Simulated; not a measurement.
# NH3, PBEsol: a self-consistent calculation at fixed positions

Program: an electronic-structure code (development build), plane waves with its own PAW datasets. The system is an isolated atom, molecule or cluster in a periodic box.

## Input

Lengths are in Å, energies in eV and positions fractional. Keys for the starting density, mixing and convergence are left out.

```yaml
crystal:
  lattice:
    - [10.618846, 0.0, 0.0]
    - [0.0, 9.873054, 0.0]
    - [0.0, 0.0, 10.388337]
  atoms:
    - { symbol: "N", position: [0.50988978, 0.456930844, 0.473421022] }
    - { symbol: H, position: [0.498925232, 0.479062419, 0.565733856] }
    - { symbol: H, position: [0.424839311, 0.486078582, 0.434266144] }
    - { symbol: H, position: [0.575160689, 0.543069156, 0.448527689] }
kpoints:
  mp_grid: { grid: [1, 1, 1], shift: [0.0, 0.0, 0.0] }
magnetization:
  spin_polarized: false
scf:
  occupations: { method: fermi_dirac }
  lower_state_search: "off"
hamiltonian:
  pseudopotentials: { kind: paw }
  xc: pbesol
basis:
  ecutwfc: 420
```

## Result

- Free energy: -426.2777 eV per cell, -106.5694 eV per atom (its zero depends on the PAW datasets)
- Energy extrapolated to zero smearing: -426.2777 eV per cell
- Valence electrons: 8
- k-points at the start of the run: 1
- Spin: not polarised

Electrons near each atom are the smooth valence density's integral over a sphere (radii in Å: N 1.02, H 0.66). The spheres may overlap, only waves up to 11 Å⁻¹ are summed, and the values aren't ionic charges.

| Atom | Electrons |
|---|---|
| N 1 | 5.33 |
| H 2 | 1.02 |
| H 3 | 0.94 |
| H 4 | 0.79 |

Long-wave Fourier components of the smooth valence density, as its integral over the cell times exp(-iG·r), in electrons:

| h k l | d, Å | Re | Im |
|---|---|---|---|
| 1 0 0 | 10.619 | -7.54 | 0.35 |
| 0 0 1 | 10.388 | -7.46 | -1.15 |
| 0 1 0 | 9.873 | -7.39 | -1.42 |
| 1 0 1 | 7.426 | 7.07 | 0.72 |
| 1 0 -1 | 7.426 | 6.99 | -1.39 |
| 1 1 0 | 7.231 | 6.96 | 1.06 |
| 1 -1 0 | 7.231 | 6.96 | -1.67 |
| 0 1 1 | 7.157 | 6.71 | 2.39 |
| 0 1 -1 | 7.157 | 7.07 | 0.28 |
| 1 1 1 | 5.935 | -6.37 | -1.94 |
| 1 1 -1 | 5.935 | -6.64 | -0.05 |
| 1 -1 1 | 5.935 | -6.70 | 0.61 |
| 1 -1 -1 | 5.935 | -6.29 | 2.57 |
| 2 0 0 | 5.309 | 6.32 | -0.61 |

This state isn't known to be the ground state.
